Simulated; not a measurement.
# Ni2F6, revPBE +U: a self-consistent calculation at fixed positions

Program: an electronic-structure code (development build), plane waves with its own PAW datasets. The cell is a known structure type with other elements put in, then strained and with its atoms displaced. It was generated, and needn't be a real material.

## Input

Lengths are in Å, energies in eV and positions fractional. Keys for the starting density, mixing and convergence are left out.

```yaml
crystal:
  lattice:
    - [2.579036, 4.304627, -0.077782]
    - [-2.432163, 4.21983, 0.048856]
    - [-0.162389, -2.856441, 4.352859]
  atoms:
    - { symbol: Ni, position: [0.50612, 0.51938, 0.481171], spin: 2, spin_axis: [1.0, 0.0, 0.0] }
    - { symbol: Ni, position: [0.994096, 0.99471, 0.006316], spin: 2, spin_axis: [-0.5, 0.86602, 0.0] }
    - { symbol: F, position: [0.210792, 0.645983, 0.758504] }
    - { symbol: F, position: [0.871283, 0.216441, 0.770883] }
    - { symbol: F, position: [0.625353, 0.86328, 0.722395] }
    - { symbol: F, position: [0.76743, 0.421693, 0.249038] }
    - { symbol: F, position: [0.053098, 0.818926, 0.222576] }
    - { symbol: F, position: [0.37493, 0.090398, 0.232888] }
kpoints:
  mp_grid: { grid: [5, 5, 4], shift: [0.5, 0.0, 0.5] }
magnetization:
  noncollinear: true
  spin_orbit: false
scf:
  occupations: { method: gaussian, width: 0.0279 }
hamiltonian:
  pseudopotentials: { kind: paw }
  xc: revpbe
  hubbard:
    projectors: all-electron-ortho-atomic
    sites: [{ species: Ni, l: d, u_eff: 2.45 }]
basis:
  ecutwfc: 420
```

## Result

- Free energy: -16537.7945 eV per cell, -2067.2243 eV per atom (its zero depends on the PAW datasets)
- Energy extrapolated to zero smearing: -16537.7945 eV per cell
- Valence electrons: 78
- k-points at the start of the run: 100
- Spin: spinor wavefunctions
- Total spin moment of the cell: about (2.0, 0.1, 0.0) μB

Electrons near each atom are the smooth valence density's integral over a sphere (radii in Å: Ni 1.38, F 0.96). The spheres may overlap, only waves up to 11 Å⁻¹ are summed, and the values aren't ionic charges. The spin moments are the program's own, under a smooth weight round each atom that overlaps its neighbours', so an atom can show some of a neighbour's spin and they needn't add up to the total.

| Atom | Electrons | Spin moment (x, y, z), μB |
|---|---|---|
| Ni 1 | 17.57 | 1.64, 0.08, 0.00 |
| Ni 2 | 20.27 | 0.13, 0.01, 0.00 |
| F 3 | 6.65 | 0.04, 0.00, 0.00 |
| F 4 | 6.79 | 0.06, 0.00, 0.00 |
| F 5 | 6.76 | 0.18, 0.01, 0.00 |
| F 6 | 6.64 | 0.10, 0.01, 0.00 |
| F 7 | 6.91 | 0.09, 0.00, 0.00 |
| F 8 | 6.67 | 0.06, 0.00, 0.00 |

Eigenvalues of the Hubbard occupation matrices (spin and orbital together):

- Ni 1 3d: 0.12 0.17 0.94 0.97 0.98 0.99 1.00 1.00 1.00 1.00
- Ni 2 3d: 0.45 0.47 0.48 0.56 0.99 0.99 1.00 1.00 1.00 1.00

Long-wave Fourier components of the smooth valence density, as its integral over the cell times exp(-iG·r), in electrons:

| h k l | d, Å | Re | Im |
|---|---|---|---|
| 0 0 1 | 4.339 | 1.92 | -2.36 |
| 1 0 0 | 4.093 | 3.49 | 3.74 |
| 0 1 0 | 4.092 | 3.94 | 5.17 |
| 1 1 -1 | 4.056 | 6.32 | 3.75 |
| 1 0 -1 | 3.717 | 33.3 | -1.80 |
| 1 1 0 | 3.555 | 31.5 | -2.74 |
| 0 1 -1 | 3.495 | 31.9 | -2.33 |
| 0 1 1 | 2.637 | 21.7 | -1.34 |
| 1 1 -2 | 2.593 | 19.6 | -4.69 |
| 1 0 1 | 2.555 | 23.6 | -0.61 |
| 2 1 -1 | 2.507 | 13.4 | -1.77 |
| 1 -1 0 | 2.502 | 14.1 | -1.75 |
| 1 2 -1 | 2.435 | 4.84 | -2.66 |
| 1 0 -2 | 2.286 | -1.89 | 1.46 |

This state isn't known to be the ground state.
